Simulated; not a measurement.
# Lu2Na2S4La2F6, r2SCAN: a self-consistent calculation at fixed positions

Program: an electronic-structure code (development build), plane waves with its own PAW datasets. The cell is a stack of two films. It was generated, and needn't be a real material.

## Input

Lengths are in Å, energies in eV and positions fractional. Keys for the starting density, mixing and convergence are left out.

```yaml
crystal:
  lattice:
    - [3.935296, 0.008657, 0.041616]
    - [-0.015445, -7.084093, 0.051983]
    - [0.108524, -0.075986, 10.319076]
  atoms:
    - { symbol: Lu, position: [0.751655, 0.611949, 0.073822] }
    - { symbol: Lu, position: [0.256541, 0.453373, 0.369158] }
    - { symbol: Na, position: [0.301931, 0.0964, 0.065872] }
    - { symbol: Na, position: [0.768198, 0.943674, 0.35523] }
    - { symbol: S, position: [0.282865, 0.750171, 0.194197] }
    - { symbol: S, position: [0.763044, 0.593743, 0.483897] }
    - { symbol: S, position: [0.795782, 0.287898, 0.237039] }
    - { symbol: S, position: [0.291858, 0.170812, 0.492328] }
    - { symbol: La, position: [0.444591, 0.894347, 0.771455] }
    - { symbol: La, position: [0.965997, 0.379979, 0.678468] }
    - { symbol: F, position: [0.943697, 0.891368, 0.908821] }
    - { symbol: F, position: [0.978552, 0.390687, 0.902874] }
    - { symbol: F, position: [0.421895, 0.221913, 0.781768] }
    - { symbol: F, position: [0.97294, 0.689783, 0.651121] }
    - { symbol: F, position: [0.490143, 0.59311, 0.788368] }
    - { symbol: F, position: [0.920948, 0.085151, 0.679146] }
kpoints:
  mp_grid: { grid: [5, 3, 2], shift: [0.0, 0.5, 0.5] }
magnetization:
  spin_polarized: false
scf:
  occupations: { method: cold, width: 0.0995 }
  lower_state_search: "off"
hamiltonian:
  pseudopotentials: { kind: paw }
  xc: r2scan
basis:
  ecutwfc: 500
```

## Result

- Free energy: -53500.9696 eV per cell, -3343.8106 eV per atom (its zero depends on the PAW datasets)
- Energy extrapolated to zero smearing: -53500.9696 eV per cell
- Valence electrons: 156
- k-points at the start of the run: 15
- Spin: not polarised

Electrons near each atom are the smooth valence density's integral over a sphere (radii in Å: Lu 1.40, Na 1.40, S 1.32, La 1.40, F 0.96). The spheres may overlap, only waves up to 11 Å⁻¹ are summed, and the values aren't ionic charges.

| Atom | Electrons |
|---|---|
| Lu 1 | 22.78 |
| Lu 2 | 23.22 |
| Na 3 | 8.20 |
| Na 4 | 8.29 |
| S 5 | 5.52 |
| S 6 | 5.68 |
| S 7 | 5.40 |
| S 8 | 5.53 |
| La 9 | 8.19 |
| La 10 | 8.45 |
| F 11 | 6.74 |
| F 12 | 6.72 |
| F 13 | 6.78 |
| F 14 | 6.81 |
| F 15 | 6.77 |
| F 16 | 6.83 |

Long-wave Fourier components of the smooth valence density, as its integral over the cell times exp(-iG·r), in electrons:

| h k l | d, Å | Re | Im |
|---|---|---|---|
| 0 0 1 | 10.316 | 3.01 | 1.25 |
| 0 1 0 | 7.083 | -28.6 | 3.65 |
| 0 1 1 | 5.880 | 6.85 | 30.2 |
| 0 1 -1 | 5.800 | 0.67 | -1.00 |
| 0 0 2 | 5.158 | -9.11 | 6.41 |
| 0 1 2 | 4.199 | 5.79 | 1.60 |
| 0 1 -2 | 4.141 | -18.2 | 10.5 |
| 1 0 0 | 3.935 | 9.74 | 3.29 |
| 1 0 1 | 3.703 | -6.16 | 22.9 |
| 1 0 -1 | 3.651 | 0.43 | 12.1 |
| 0 2 0 | 3.542 | 18.5 | -9.59 |
| 1 -1 0 | 3.446 | 20.3 | 0.98 |
| 0 0 3 | 3.439 | 20.4 | -39.2 |
| 1 1 0 | 3.433 | -25.3 | -0.20 |

This state isn't known to be the ground state.
